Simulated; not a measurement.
# O8Ni2Mn4, PBE +U: a self-consistent calculation at fixed positions

Program: an electronic-structure code (development build), plane waves with its own PAW datasets. The cell is strained, with displaced atoms. It was generated, and needn't be a real material.

## Input

Lengths are in Å, energies in eV and positions fractional. Keys for the starting density, mixing and convergence are left out.

```yaml
crystal:
  lattice:
    - [0.102982, 4.303257, 4.346286]
    - [4.245789, 0.087436, 4.361832]
    - [4.138899, 4.211914, 0.194326]
  atoms:
    - { symbol: O, position: [0.386364, 0.378319, 0.380722] }
    - { symbol: O, position: [0.398837, 0.870175, 0.865355] }
    - { symbol: O, position: [0.393692, 0.384703, 0.848152] }
    - { symbol: O, position: [0.8646, 0.407143, 0.864493] }
    - { symbol: O, position: [0.830482, 0.390379, 0.389263] }
    - { symbol: O, position: [0.867632, 0.863943, 0.860882] }
    - { symbol: O, position: [0.38694, 0.844573, 0.384184] }
    - { symbol: O, position: [0.869444, 0.852924, 0.413209] }
    - { symbol: Ni, position: [0.000848, 0.002793, 0.003806], spin: 2.0 }
    - { symbol: Ni, position: [0.251867, 0.256464, 0.244448], spin: -2.0 }
    - { symbol: Mn, position: [0.62911, 0.621246, 0.622461], spin: 4.5 }
    - { symbol: Mn, position: [0.120933, 0.638733, 0.615198], spin: -4.5 }
    - { symbol: Mn, position: [0.616909, 0.618832, 0.14013], spin: 4.5 }
    - { symbol: Mn, position: [0.615994, 0.132553, 0.626303], spin: -4.5 }
kpoints:
  mp_grid: { grid: [4, 4, 4], shift: [0.5, 0.0, 0.0] }
magnetization:
  spin_polarized: true
scf:
  occupations: { method: methfessel_paxton, width: 0.0852 }
hamiltonian:
  pseudopotentials: { kind: paw }
  xc: pbe
  hubbard:
    projectors: all-electron-ortho-atomic
    sites:
      - { species: Mn, l: d, u_eff: 6.88 }
      - { species: Ni, l: d, u_eff: 3.91 }
basis:
  ecutwfc: 420
```

## Result

- Free energy: -31799.0748 eV per cell, -2271.3625 eV per atom (its zero depends on the PAW datasets)
- Energy extrapolated to zero smearing: -31799.0745 eV per cell
- Valence electrons: 144
- k-points at the start of the run: 32
- Spin: collinear
- Total spin moment of the cell: about -12.0 μB

Electrons near each atom are the smooth valence density's integral over a sphere (radii in Å: O 0.95, Ni 1.38, Mn 1.40). The spheres may overlap, only waves up to 11 Å⁻¹ are summed, and the values aren't ionic charges. The spin moments are the program's own, from other spheres that don't overlap.

| Atom | Electrons | Spin moment, μB |
|---|---|---|
| O 1 | 5.73 | 0.19 |
| O 2 | 5.70 | 0.25 |
| O 3 | 5.75 | 0.22 |
| O 4 | 5.71 | 0.23 |
| O 5 | 5.76 | 0.20 |
| O 6 | 5.69 | 0.24 |
| O 7 | 5.74 | 0.20 |
| O 8 | 5.76 | 0.21 |
| Ni 9 | 17.68 | 1.59 |
| Ni 10 | 17.71 | 1.57 |
| Mn 11 | 14.92 | -3.70 |
| Mn 12 | 14.92 | -3.63 |
| Mn 13 | 14.98 | -3.62 |
| Mn 14 | 14.88 | -3.73 |

Long-wave Fourier components of the smooth valence density, as its integral over the cell times exp(-iG·r), in electrons:

| h k l | d, Å | Re | Im |
|---|---|---|---|
| 1 1 1 | 4.999 | -4.54 | -5.33 |
| 0 1 0 | 4.866 | -5.95 | 4.60 |
| 1 0 0 | 4.838 | -5.96 | 4.54 |
| 0 0 1 | 4.703 | -5.89 | 3.32 |
| 1 1 0 | 4.250 | 1.81 | 0.43 |
| 1 0 1 | 4.211 | -0.46 | -0.84 |
| 0 1 1 | 4.137 | 1.49 | -0.66 |
| 2 1 1 | 3.057 | 27.6 | -1.97 |
| 1 2 1 | 3.041 | 27.4 | -2.69 |
| 1 -1 0 | 2.955 | 27.5 | -3.93 |
| 1 1 2 | 2.947 | 27.1 | 0.66 |
| 0 1 -1 | 2.930 | 27.3 | -4.02 |
| 1 0 -1 | 2.893 | 27.3 | -2.29 |
| 2 2 1 | 2.621 | 22.6 | -25.8 |

This state isn't known to be the ground state.
